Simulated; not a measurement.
# N2Nb2Cr2, a composed functional: a self-consistent calculation at fixed positions

Program: an electronic-structure code (development build), plane waves with its own PAW datasets. The cell is strained, with displaced atoms. It was generated, and needn't be a real material.

## Input

Lengths are in Å, energies in eV and positions fractional. Keys for the starting density, mixing and convergence are left out.

```yaml
crystal:
  lattice:
    - [2.996837, 4.4e-05, -5.4e-05]
    - [4.4e-05, 2.996888, 1.2e-05]
    - [-0.000131, 2.9e-05, 7.293361]
  atoms:
    - { symbol: "N", position: [0.01064, 0.49914, 0.344913] }
    - { symbol: "N", position: [0.52652, 0.961181, 0.657785] }
    - { symbol: Nb, position: [0.935714, 0.506021, 0.676569], spin: 1.0 }
    - { symbol: Nb, position: [0.549638, 0.042363, 0.323451], spin: -1.0 }
    - { symbol: Cr, position: [0.962004, 0.473117, 0.101971], spin: 3.0 }
    - { symbol: Cr, position: [0.498167, 0.995157, 0.931813], spin: -3.0 }
kpoints:
  mp_grid: { grid: [6, 6, 3], shift: [0, 0, 0] }
magnetization:
  spin_polarized: true
scf:
  occupations: { method: fermi_dirac, width: 0.0163 }
hamiltonian:
  pseudopotentials: { kind: paw }
  xc: { exchange: pbesol, correlation: pbesol, exx: { coeff: 0.225 } }
basis:
  ecutwfc: 420
```

## Result

- Free energy: -16496.4987 eV per cell, -2749.4164 eV per atom (its zero depends on the PAW datasets)
- Energy extrapolated to zero smearing: -16496.4987 eV per cell
- Valence electrons: 64
- k-points at the start of the run: 56
- Spin: collinear
- Total spin moment of the cell: about -0.5 μB

Electrons near each atom are the smooth valence density's integral over a sphere (radii in Å: N 1.02, Nb 1.40, Cr 1.40). The spheres may overlap, only waves up to 11 Å⁻¹ are summed, and the values aren't ionic charges. The spin moments are the program's own, from other spheres that don't overlap.

| Atom | Electrons | Spin moment, μB |
|---|---|---|
| N 1 | 5.33 | 0.02 |
| N 2 | 5.28 | 0.01 |
| Nb 3 | 12.05 | 0.19 |
| Nb 4 | 12.07 | -0.22 |
| Cr 5 | 14.57 | 1.26 |
| Cr 6 | 13.97 | -1.82 |

Long-wave Fourier components of the smooth valence density, as the integral over the cell of the density times exp(-iG·r), in electrons:

| h k l | d, Å | Re | Im |
|---|---|---|---|
| 0 0 1 | 7.293 | 6.89 | -2.35 |
| 0 0 2 | 3.647 | -2.94 | -2.10 |
| 0 1 0 | 2.997 | -0.20 | -2.05 |
| 1 0 0 | 2.997 | -0.45 | 7.32 |
| 0 1 1 | 2.772 | -2.18 | 2.45 |
| 1 0 -1 | 2.772 | -1.32 | 3.23 |
| 0 1 -1 | 2.772 | 4.62 | -4.01 |
| 1 0 1 | 2.772 | -0.91 | -4.19 |
| 0 0 3 | 2.431 | 15.0 | 0.03 |
| 1 0 -2 | 2.315 | -5.45 | 13.4 |
| 0 1 2 | 2.315 | 3.26 | 15.8 |
| 0 1 -2 | 2.315 | 2.53 | -15.4 |
| 1 0 2 | 2.315 | 0.01 | -16.9 |
| 1 1 0 | 2.119 | -25.2 | -2.31 |

This state isn't known to be the ground state. A hybrid can settle in a wrong state on a partly filled d or f shell, so these values are doubtful.
